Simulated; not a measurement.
# NiF3, a composed functional: a self-consistent calculation at fixed positions

Program: an electronic-structure code (development build), plane waves with its own PAW datasets. The cell is a known structure type with other elements put in, at an estimated volume. It was generated, and needn't be a real material.

## Input

Lengths are in Å, energies in eV and positions fractional. Keys for the starting density, mixing and convergence are left out.

```yaml
crystal:
  lattice:
    - [0.0, 2.56326836, 2.56326836]
    - [2.56326836, 0.0, 2.56326836]
    - [2.56326836, 2.56326836, 0.0]
  atoms:
    - { symbol: Ni, position: [0.0, 0.0, 0.0], spin: 2.0 }
    - { symbol: F, position: [0.5, 0.5, 0.5], spin: 0.0 }
    - { symbol: F, position: [0.25, 0.25, 0.25], spin: 0.0 }
    - { symbol: F, position: [0.75, 0.75, 0.75], spin: 0.0 }
kpoints:
  mp_grid: { grid: [4, 4, 4], shift: [0, 0, 0] }
magnetization:
  spin_polarized: true
scf:
  occupations: { method: gaussian, width: 0.0162 }
hamiltonian:
  pseudopotentials: { kind: paw }
  xc:
    exchange: pbe
    correlation: pbe
    exx: [{ coeff: 0.202, omega: 0.819 }, { coeff: 0.106 }]
basis:
  ecutwfc: 420
```

## Result

The hybrid ran on the mesh above. Its free energy and density were then corrected to a 6×6×6 mesh, by adding the change that a PBE run showed between the two meshes.

- Free energy: -8257.4154 eV per cell, -2064.3539 eV per atom (its zero depends on the PAW datasets)
- Valence electrons: 39
- Spin: collinear
- Total spin moment of the cell: about 3.0 μB

Electrons near each atom are the smooth valence density's integral over a sphere (radii in Å: Ni 1.38, F 0.96). The spheres may overlap, only waves up to 11 Å⁻¹ are summed, and the values aren't ionic charges. The spin moments are the program's own, from other spheres that don't overlap.

| Atom | Electrons | Spin moment, μB |
|---|---|---|
| Ni 1 | 16.81 | 1.90 |
| F 2 | 6.56 | 0.61 |
| F 3 | 6.73 | 0.24 |
| F 4 | 6.73 | 0.24 |

Long-wave Fourier components of the smooth valence density, as the integral over the cell of the density times exp(-iG·r), in electrons:

| h k l | d, Å | Re | Im |
|---|---|---|---|
| 0 0 1 | 2.960 | 7.90 | 0.00 |
| 0 1 0 | 2.960 | 7.90 | 0.00 |
| 1 0 0 | 2.960 | 7.82 | 0.00 |
| 1 1 1 | 2.960 | 7.90 | 0.00 |
| 0 1 1 | 2.563 | 7.29 | 0.00 |
| 1 0 1 | 2.563 | 7.29 | 0.00 |
| 1 1 0 | 2.563 | 7.29 | 0.00 |
| 0 1 -1 | 1.812 | 20.2 | 0.00 |
| 1 0 -1 | 1.812 | 20.3 | 0.00 |
| 1 1 2 | 1.812 | 20.2 | 0.00 |
| 1 2 1 | 1.812 | 20.2 | 0.00 |
| 1 -1 0 | 1.812 | 20.3 | 0.00 |
| 2 1 1 | 1.812 | 20.3 | 0.00 |
| 0 1 2 | 1.546 | 5.42 | 0.00 |

This state isn't known to be the ground state. The atoms' spin moments are those before the correction to the finer mesh.
